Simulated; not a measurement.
# Ce4Sb2, PBE: a self-consistent calculation at fixed positions

Program: an electronic-structure code (development build), plane waves with its own PAW datasets. The cell matches entry 8100588 of the Crystallography Open Database, at 0.989 times its volume per atom.

## Input

Lengths are in Å, energies in eV and positions fractional. Keys for the starting density, mixing and convergence are left out.

```yaml
crystal:
  lattice:
    - [0.0, 4.520528, 0.0]
    - [4.520528, 0.0, 0.0]
    - [2.260264, 2.260264, -8.896116]
  atoms:
    - { symbol: Ce, position: [0.5, 0.0, 0.0] }
    - { symbol: Ce, position: [0.0, 0.5, 0.0] }
    - { symbol: Ce, position: [0.17903, 0.17903, 0.64194] }
    - { symbol: Ce, position: [0.82097, 0.82097, 0.35806] }
    - { symbol: Sb, position: [0.36247, 0.36247, 0.27506] }
    - { symbol: Sb, position: [0.63753, 0.63753, 0.72494] }
kpoints:
  mp_grid: { grid: [4, 4, 2], shift: [0.0, 0.0, 0.5] }
magnetization:
  spin_polarized: false
scf:
  occupations: { method: fermi_dirac }
  lower_state_search: "off"
hamiltonian:
  pseudopotentials: { kind: paw }
  xc: pbe
basis:
  ecutwfc: 420
```

## Result

- Free energy: -39276.1139 eV per cell, -6546.0190 eV per atom (its zero depends on the PAW datasets)
- Energy extrapolated to zero smearing: -39275.6751 eV per cell
- Valence electrons: 78
- k-points at the start of the run: 10
- Spin: not polarised

Electrons near each atom are the smooth valence density's integral over a sphere (radii in Å: Ce 1.40, Sb 1.40). The spheres may overlap, only waves up to 11 Å⁻¹ are summed, and the values aren't ionic charges.

| Atom | Electrons |
|---|---|
| Ce 1 | 9.49 |
| Ce 2 | 9.49 |
| Ce 3 | 9.29 |
| Ce 4 | 9.29 |
| Sb 5 | 13.25 |
| Sb 6 | 13.25 |

Long-wave Fourier components of the smooth valence density, as its integral over the cell times exp(-iG·r), in electrons:

| h k l | d, Å | Re | Im |
|---|---|---|---|
| 0 0 1 | 8.896 | 3.58 | 0.00 |
| 0 0 2 | 4.448 | -10.0 | 0.00 |
| 0 1 0 | 4.381 | -8.49 | 0.00 |
| 0 1 1 | 4.381 | -8.49 | 0.00 |
| 1 0 0 | 4.381 | -8.49 | 0.00 |
| 1 0 1 | 4.381 | -8.49 | 0.00 |
| 0 1 2 | 3.595 | 5.94 | 0.00 |
| 0 1 -1 | 3.595 | 5.94 | 0.00 |
| 1 0 2 | 3.595 | 5.94 | 0.00 |
| 1 0 -1 | 3.595 | 5.94 | 0.00 |
| 1 1 1 | 3.196 | 18.8 | 0.00 |
| 1 -1 0 | 3.196 | 18.8 | 0.00 |
| 1 1 0 | 3.008 | -17.5 | 0.00 |
| 1 1 2 | 3.008 | -17.5 | 0.00 |

This state isn't known to be the ground state.
